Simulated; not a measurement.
# Mg2Fe4O8B6K2H6, r2SCAN: a self-consistent calculation at fixed positions

Program: an electronic-structure code (development build), plane waves with its own PAW datasets. The cell is a stack of two films. It was generated, and needn't be a real material.

## Input

Lengths are in Å, energies in eV and positions fractional. Keys for the starting density, mixing and convergence are left out.

```yaml
crystal:
  lattice:
    - [6.054903, -0.086779, -0.156662]
    - [2.952299, 5.289586, -0.038253]
    - [-0.264659, 0.07818, 10.356983]
  atoms:
    - { symbol: Mg, position: [0.249314, 0.334647, 0.110605] }
    - { symbol: Mg, position: [0.584492, 0.667079, 0.219829] }
    - { symbol: Fe, position: [0.083813, 0.170238, 0.389247] }
    - { symbol: Fe, position: [0.088593, 0.664688, 0.389259] }
    - { symbol: Fe, position: [0.585637, 0.16613, 0.390285] }
    - { symbol: Fe, position: [0.922109, 0.003427, 0.16756] }
    - { symbol: O, position: [0.751119, 0.834851, 0.279439] }
    - { symbol: O, position: [0.08794, 0.662882, 0.056032] }
    - { symbol: O, position: [0.251739, 0.832826, 0.279208] }
    - { symbol: O, position: [0.251101, 0.332793, 0.278078] }
    - { symbol: O, position: [0.751928, 0.334627, 0.278661] }
    - { symbol: O, position: [0.084422, 0.169876, 0.055693] }
    - { symbol: O, position: [0.584084, 0.667549, 0.054255] }
    - { symbol: O, position: [0.58455, 0.168565, 0.054297] }
    - { symbol: B, position: [0.348844, 0.442854, 0.543221] }
    - { symbol: B, position: [0.593803, 0.955518, 0.923154] }
    - { symbol: B, position: [0.316858, 0.957347, 0.923292] }
    - { symbol: B, position: [0.071734, 0.440302, 0.544882] }
    - { symbol: B, position: [0.073501, 0.715522, 0.5435] }
    - { symbol: B, position: [0.586149, 0.686638, 0.924579] }
    - { symbol: K, position: [0.494707, 0.868926, 0.603253] }
    - { symbol: K, position: [0.16369, 0.534929, 0.867096] }
    - { symbol: H, position: [0.510317, 0.362124, 0.604443] }
    - { symbol: H, position: [0.666132, 0.040091, 0.865062] }
    - { symbol: H, position: [0.156419, 0.040339, 0.860503] }
    - { symbol: H, position: [0.993054, 0.364178, 0.605837] }
    - { symbol: H, position: [0.998502, 0.871521, 0.607504] }
    - { symbol: H, position: [0.667842, 0.525764, 0.861026] }
kpoints:
  mp_grid: { grid: [4, 4, 2], shift: [0.5, 0.5, 0.0] }
magnetization:
  spin_polarized: false
scf:
  occupations: { method: fermi_dirac }
  lower_state_search: "off"
hamiltonian:
  pseudopotentials: { kind: paw }
  xc: r2scan
basis:
  ecutwfc: 500
```

## Result

- Free energy: -30449.7049 eV per cell, -1087.4895 eV per atom (its zero depends on the PAW datasets)
- Energy extrapolated to zero smearing: -30449.3885 eV per cell
- Valence electrons: 174
- k-points at the start of the run: 16
- Spin: not polarised

Electrons near each atom are the smooth valence density's integral over a sphere (radii in Å: Mg 1.40, Fe 1.40, O 0.95, B 1.15, K 1.40, H 0.66). The spheres may overlap, only waves up to 11 Å⁻¹ are summed, and the values aren't ionic charges.

| Atom | Electrons |
|---|---|
| Mg 1 | 11.14 |
| Mg 2 | 10.87 |
| Fe 3 | 15.41 |
| Fe 4 | 16.35 |
| Fe 5 | 15.35 |
| Fe 6 | 15.48 |
| O 7 | 5.66 |
| O 8 | 5.64 |
| O 9 | 5.64 |
| O 10 | 5.68 |
| O 11 | 5.64 |
| O 12 | 5.60 |
| O 13 | 5.86 |
| O 14 | 5.59 |
| B 15 | 3.49 |
| B 16 | 3.41 |
| B 17 | 3.28 |
| B 18 | 3.53 |
| B 19 | 4.21 |
| B 20 | 4.43 |
| K 21 | 7.83 |
| K 22 | 8.06 |
| H 23 | 0.91 |
| H 24 | 0.92 |
| H 25 | 0.90 |
| H 26 | 0.91 |
| H 27 | 0.89 |
| H 28 | 0.88 |

Long-wave Fourier components of the smooth valence density, as its integral over the cell times exp(-iG·r), in electrons:

| h k l | d, Å | Re | Im |
|---|---|---|---|
| 0 0 1 | 10.346 | -2.90 | -68.3 |
| 0 1 0 | 5.331 | 8.36 | -3.18 |
| 1 0 0 | 5.324 | 12.3 | -14.4 |
| 1 1 0 | 5.198 | -4.96 | 18.4 |
| 0 0 2 | 5.173 | 2.12 | 13.6 |
| 1 0 -1 | 4.837 | -8.48 | 17.2 |
| 0 1 1 | 4.766 | -12.7 | -6.29 |
| 1 1 -1 | 4.716 | -6.63 | 5.13 |
| 0 1 -1 | 4.712 | 8.21 | 14.8 |
| 1 0 1 | 4.637 | 0.30 | -9.95 |
| 1 1 1 | 4.577 | 8.23 | -16.5 |
| 1 0 -2 | 3.810 | -6.90 | -18.2 |
| 0 1 2 | 3.739 | 3.99 | -10.3 |
| 1 1 -2 | 3.737 | 1.33 | 10.3 |

This state isn't known to be the ground state.
